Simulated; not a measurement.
# CSiH5F, a composed functional: a self-consistent calculation at fixed positions

Program: an electronic-structure code (development build), plane waves with its own PAW datasets. The system is an isolated atom, molecule or cluster in a periodic box.

## Input

Lengths are in Å, energies in eV and positions fractional. Keys for the starting density, mixing and convergence are left out.

```yaml
crystal:
  lattice:
    - [11.754195, 0.0, 0.0]
    - [0.0, 11.276148, 0.0]
    - [0.0, 0.0, 12.368015]
  atoms:
    - { symbol: C, position: [0.441791034, 0.479707257, 0.579441093] }
    - { symbol: Si, position: [0.478176819, 0.471639223, 0.442398269] }
    - { symbol: H, position: [0.386006097, 0.557812643, 0.603251138] }
    - { symbol: H, position: [0.403382929, 0.402370653, 0.597293327] }
    - { symbol: H, position: [0.518927699, 0.478305394, 0.633151249] }
    - { symbol: H, position: [0.393441399, 0.43297417, 0.366848751] }
    - { symbol: F, position: [0.613993903, 0.404721364, 0.411164531] }
    - { symbol: H, position: [0.494712783, 0.597629347, 0.397763657] }
kpoints:
  mp_grid: { grid: [1, 1, 1], shift: [0.0, 0.0, 0.0] }
magnetization:
  spin_polarized: false
scf:
  occupations: { method: fermi_dirac }
  lower_state_search: "off"
hamiltonian:
  pseudopotentials: { kind: paw }
  xc: { exchange: { rpbe: 0.84, rpw86: 0.16 }, correlation: pbe }
basis:
  ecutwfc: 420
```

## Result

- Free energy: -1785.4650 eV per cell, -223.1831 eV per atom (its zero depends on the PAW datasets)
- Energy extrapolated to zero smearing: -1785.4650 eV per cell
- Valence electrons: 20
- k-points at the start of the run: 1
- Spin: not polarised

Electrons near each atom are the smooth valence density's integral over a sphere (radii in Å: C 1.06, Si 1.40, H 0.66, F 0.96). The spheres may overlap, only waves up to 11 Å⁻¹ are summed, and the values aren't ionic charges.

| Atom | Electrons |
|---|---|
| C 1 | 4.64 |
| Si 2 | 4.44 |
| H 3 | 0.80 |
| H 4 | 0.99 |
| H 5 | 0.82 |
| H 6 | 0.76 |
| F 7 | 6.68 |
| H 8 | 0.72 |

Long-wave Fourier components of the smooth valence density, as its integral over the cell times exp(-iG·r), in electrons:

| h k l | d, Å | Re | Im |
|---|---|---|---|
| 0 0 1 | 12.368 | -16.4 | -2.73 |
| 1 0 0 | 11.754 | -16.6 | 1.12 |
| 0 1 0 | 11.276 | -17.4 | -5.21 |
| 1 0 1 | 8.520 | 16.6 | 0.84 |
| 1 0 -1 | 8.520 | 10.5 | -2.93 |
| 0 1 1 | 8.333 | 12.4 | 6.22 |
| 0 1 -1 | 8.333 | 16.0 | 2.38 |
| 1 1 0 | 8.137 | 16.6 | 3.39 |
| 1 -1 0 | 8.137 | 12.5 | -4.49 |
| 1 1 1 | 6.798 | -15.0 | -5.24 |
| 1 1 -1 | 6.798 | -12.3 | -0.17 |
| 1 -1 1 | 6.798 | -13.9 | 3.81 |
| 1 -1 -1 | 6.798 | -6.44 | 3.80 |
| 0 0 2 | 6.184 | 7.56 | 4.28 |

This state isn't known to be the ground state.
